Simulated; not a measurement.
# W2YCuO8, PBE: a self-consistent calculation at fixed positions

Program: an electronic-structure code (development build), plane waves with its own PAW datasets. The cell is disordered. It was generated, and needn't be a real material.

## Input

Lengths are in Å, energies in eV and positions fractional. Keys for the starting density, mixing and convergence are left out.

```yaml
crystal:
  lattice:
    - [5.990533, -0.438269, -0.555509]
    - [1.027612, 4.324297, -0.921092]
    - [1.096446, -0.547296, 6.387863]
  atoms:
    - { symbol: W, position: [0.068745, 0.325458, 0.121198] }
    - { symbol: W, position: [0.272094, 0.363357, 0.622363] }
    - { symbol: "Y", position: [0.690294, 0.743426, 0.53551] }
    - { symbol: Cu, position: [0.562332, 0.269976, 0.960619] }
    - { symbol: O, position: [0.384038, 0.526671, 0.295878] }
    - { symbol: O, position: [0.632525, 0.202127, 0.288957] }
    - { symbol: O, position: [0.151827, 0.820787, 0.471093] }
    - { symbol: O, position: [0.811071, 0.567781, 0.882637] }
    - { symbol: O, position: [0.623618, 0.764967, 0.134901] }
    - { symbol: O, position: [0.106307, 0.761792, 0.960514] }
    - { symbol: O, position: [0.889684, 0.893727, 0.200548] }
    - { symbol: O, position: [0.4077, 0.797289, 0.952287] }
kpoints:
  mp_grid: { grid: [3, 4, 3], shift: [0.5, 0.5, 0.0] }
magnetization:
  spin_polarized: false
scf:
  occupations: { method: fermi_dirac }
  lower_state_search: "off"
hamiltonian:
  pseudopotentials: { kind: paw }
  xc: pbe
basis:
  ecutwfc: 420
```

## Result

- Free energy: -35753.0847 eV per cell, -2979.4237 eV per atom (its zero depends on the PAW datasets)
- Energy extrapolated to zero smearing: -35752.8980 eV per cell
- Valence electrons: 106
- k-points at the start of the run: 18
- Spin: not polarised

Electrons near each atom are the smooth valence density's integral over a sphere (radii in Å: W 1.40, Y 1.40, Cu 1.40, O 0.95). The spheres may overlap, only waves up to 11 Å⁻¹ are summed, and the values aren't ionic charges.

| Atom | Electrons |
|---|---|
| W 1 | 11.66 |
| W 2 | 11.72 |
| Y 3 | 8.60 |
| Cu 4 | 18.19 |
| O 5 | 5.39 |
| O 6 | 5.39 |
| O 7 | 5.35 |
| O 8 | 5.37 |
| O 9 | 5.34 |
| O 10 | 5.37 |
| O 11 | 5.42 |
| O 12 | 5.33 |

Long-wave Fourier components of the smooth valence density, as the integral over the cell of the density times exp(-iG·r), in electrons:

| h k l | d, Å | Re | Im |
|---|---|---|---|
| 0 0 1 | 6.258 | 20.4 | -8.05 |
| 1 0 0 | 5.889 | -13.1 | 0.43 |
| 1 0 1 | 4.600 | -0.75 | 3.79 |
| 0 1 0 | 4.315 | -12.9 | -4.41 |
| 0 1 -1 | 4.085 | -2.90 | -5.84 |
| 1 0 -1 | 4.033 | -10.7 | 13.5 |
| 1 1 0 | 3.871 | -1.34 | 17.3 |
| 1 1 -1 | 3.534 | 4.73 | 5.77 |
| 1 -1 1 | 3.203 | -1.49 | -12.9 |
| 1 -1 0 | 3.189 | 5.40 | -5.13 |
| 0 1 1 | 3.186 | -0.08 | -14.9 |
| 0 0 2 | 3.129 | 18.7 | -1.81 |
| 1 1 1 | 3.094 | 5.64 | -3.52 |
| 2 0 0 | 2.944 | 3.72 | -18.4 |

This state isn't known to be the ground state.
